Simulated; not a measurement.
# Pd2S2, r2SCAN with spin-orbit coupling: a self-consistent calculation at fixed positions

Program: an electronic-structure code (development build), plane waves with its own PAW datasets. The cell is a known structure type with other elements put in, at an estimated volume. It was generated, and needn't be a real material.

## Input

Lengths are in Å, energies in eV and positions fractional. Keys for the starting density, mixing and convergence are left out.

```yaml
crystal:
  lattice:
    - [1.887194, 3.268712, 0.0]
    - [-1.887194, 3.268712, 0.0]
    - [0.0, 0.0, 5.155934]
  atoms:
    - { symbol: Pd, position: [0.0, 0.0, 0.0] }
    - { symbol: Pd, position: [0.0, 0.0, 0.5] }
    - { symbol: S, position: [0.33333, 0.33334, 0.25] }
    - { symbol: S, position: [0.66666, 0.66667, 0.75] }
kpoints:
  mp_grid: { grid: [6, 6, 4], shift: [0.0, 0.0, 0.0] }
magnetization:
  noncollinear: true
  spin_orbit: true
scf:
  occupations: { method: gaussian, width: 0.1802 }
hamiltonian:
  pseudopotentials: { kind: paw_fr }
  xc: r2scan
basis:
  ecutwfc: 500
```

## Result

- Free energy: -15768.6179 eV per cell, -3942.1545 eV per atom (its zero depends on the PAW datasets)
- Energy extrapolated to zero smearing: -15768.5962 eV per cell
- Valence electrons: 48
- k-points at the start of the run: 21
- Spin: spinor wavefunctions, with every site's spin moment under 0.01 μB

Electrons near each atom are the smooth valence density's integral over a sphere (radii in Å: Pd 1.40, S 1.32). The spheres may overlap, only waves up to 11 Å⁻¹ are summed, and the values aren't ionic charges.

| Atom | Electrons |
|---|---|
| Pd 1 | 17.44 |
| Pd 2 | 17.44 |
| S 3 | 5.36 |
| S 4 | 5.36 |

Long-wave Fourier components of the smooth valence density, as the integral over the cell of the density times exp(-iG·r), in electrons:

| h k l | d, Å | Re | Im |
|---|---|---|---|
| 0 1 0 | 3.269 | 21.8 | 0.00 |
| 1 0 0 | 3.269 | 21.8 | 0.00 |
| 1 1 0 | 3.269 | 21.8 | 0.00 |
| 0 1 1 | 2.761 | -3.79 | 0.00 |
| 0 1 -1 | 2.761 | 3.79 | 0.00 |
| 1 0 1 | 2.761 | -3.79 | 0.00 |
| 1 0 -1 | 2.761 | 3.79 | 0.00 |
| 1 1 1 | 2.761 | 3.79 | 0.00 |
| 1 1 -1 | 2.761 | -3.79 | 0.00 |
| 0 0 2 | 2.578 | 16.6 | 0.00 |
| 0 1 2 | 2.024 | 15.9 | 0.00 |
| 0 1 -2 | 2.024 | 15.9 | 0.00 |
| 1 0 2 | 2.024 | 15.9 | 0.00 |
| 1 0 -2 | 2.024 | 15.9 | 0.00 |

This state isn't known to be the ground state.
